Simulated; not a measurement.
# Ce4Ti2N6, PBE: a self-consistent calculation at fixed positions

Program: an electronic-structure code (development build), plane waves with its own PAW datasets. The cell is a known structure type with other elements put in, at an estimated volume. It was generated, and needn't be a real material.

## Input

Lengths are in Å, energies in eV and positions fractional. Keys for the starting density, mixing and convergence are left out.

```yaml
crystal:
  lattice:
    - [1.87006334, 5.15322988, -6.21374819]
    - [3.74012767, 0.0, 0.0]
    - [-1.87006334, 1.71774329, 6.21374819]
  atoms:
    - { symbol: Ce, position: [0.32334, 0.35332, 0.02998] }
    - { symbol: Ce, position: [0.82334, 0.35332, 0.52998] }
    - { symbol: Ce, position: [0.17666, 0.64668, 0.47002] }
    - { symbol: Ce, position: [0.67666, 0.64668, 0.97002] }
    - { symbol: Ti, position: [0.0, 0.0, 0.0] }
    - { symbol: Ti, position: [0.5, 0.0, 0.5] }
    - { symbol: "N", position: [0.0, 0.5, 0.0] }
    - { symbol: "N", position: [0.5, 0.5, 0.5] }
    - { symbol: "N", position: [0.4181, 0.1638, 0.7457] }
    - { symbol: "N", position: [0.9181, 0.1638, 0.2457] }
    - { symbol: "N", position: [0.0819, 0.8362, 0.7543] }
    - { symbol: "N", position: [0.5819, 0.8362, 0.2543] }
kpoints:
  mp_grid: { grid: [3, 5, 4], shift: [0.5, 0.0, 0.5] }
magnetization:
  spin_polarized: false
scf:
  occupations: { method: fermi_dirac }
hamiltonian:
  pseudopotentials: { kind: paw }
  xc: pbe
basis:
  ecutwfc: 420
```

## Result

- Free energy: -33622.3414 eV per cell, -2801.8618 eV per atom (its zero depends on the PAW datasets)
- Energy extrapolated to zero smearing: -33622.1466 eV per cell
- Valence electrons: 102
- k-points at the start of the run: 30
- Spin: not polarised

Electrons near each atom are the smooth valence density's integral over a sphere (radii in Å: Ce 1.40, Ti 1.40, N 1.02). The spheres may overlap, only waves up to 11 Å⁻¹ are summed, and the values aren't ionic charges.

| Atom | Electrons |
|---|---|
| Ce 1 | 9.53 |
| Ce 2 | 9.53 |
| Ce 3 | 9.53 |
| Ce 4 | 9.53 |
| Ti 5 | 12.10 |
| Ti 6 | 12.10 |
| N 7 | 5.12 |
| N 8 | 5.12 |
| N 9 | 4.89 |
| N 10 | 4.89 |
| N 11 | 4.89 |
| N 12 | 4.89 |

Long-wave Fourier components of the smooth valence density, as its integral over the cell times exp(-iG·r), in electrons:

| h k l | d, Å | Re | Im |
|---|---|---|---|
| 1 0 -1 | 6.214 | 11.5 | 0.00 |
| 1 1 -1 | 3.581 | 2.46 | 0.00 |
| 0 1 0 | 3.581 | 2.46 | 0.00 |
| 2 0 0 | 3.311 | 17.7 | 0.00 |
| 1 0 1 | 3.311 | 17.7 | 0.00 |
| 2 0 -2 | 3.107 | -2.33 | 0.00 |
| 1 -1 -1 | 2.776 | 8.94 | 0.00 |
| 2 1 -2 | 2.776 | 8.94 | 0.00 |
| 3 0 -1 | 2.644 | 20.2 | 0.00 |
| 0 0 2 | 2.644 | 20.2 | 0.00 |
| 1 -1 1 | 2.530 | 31.3 | 0.00 |
| 2 1 0 | 2.530 | 31.3 | 0.00 |
| 2 -1 0 | 2.343 | -1.78 | 0.00 |
| 3 1 -1 | 2.343 | -1.78 | 0.00 |

This state isn't known to be the ground state.
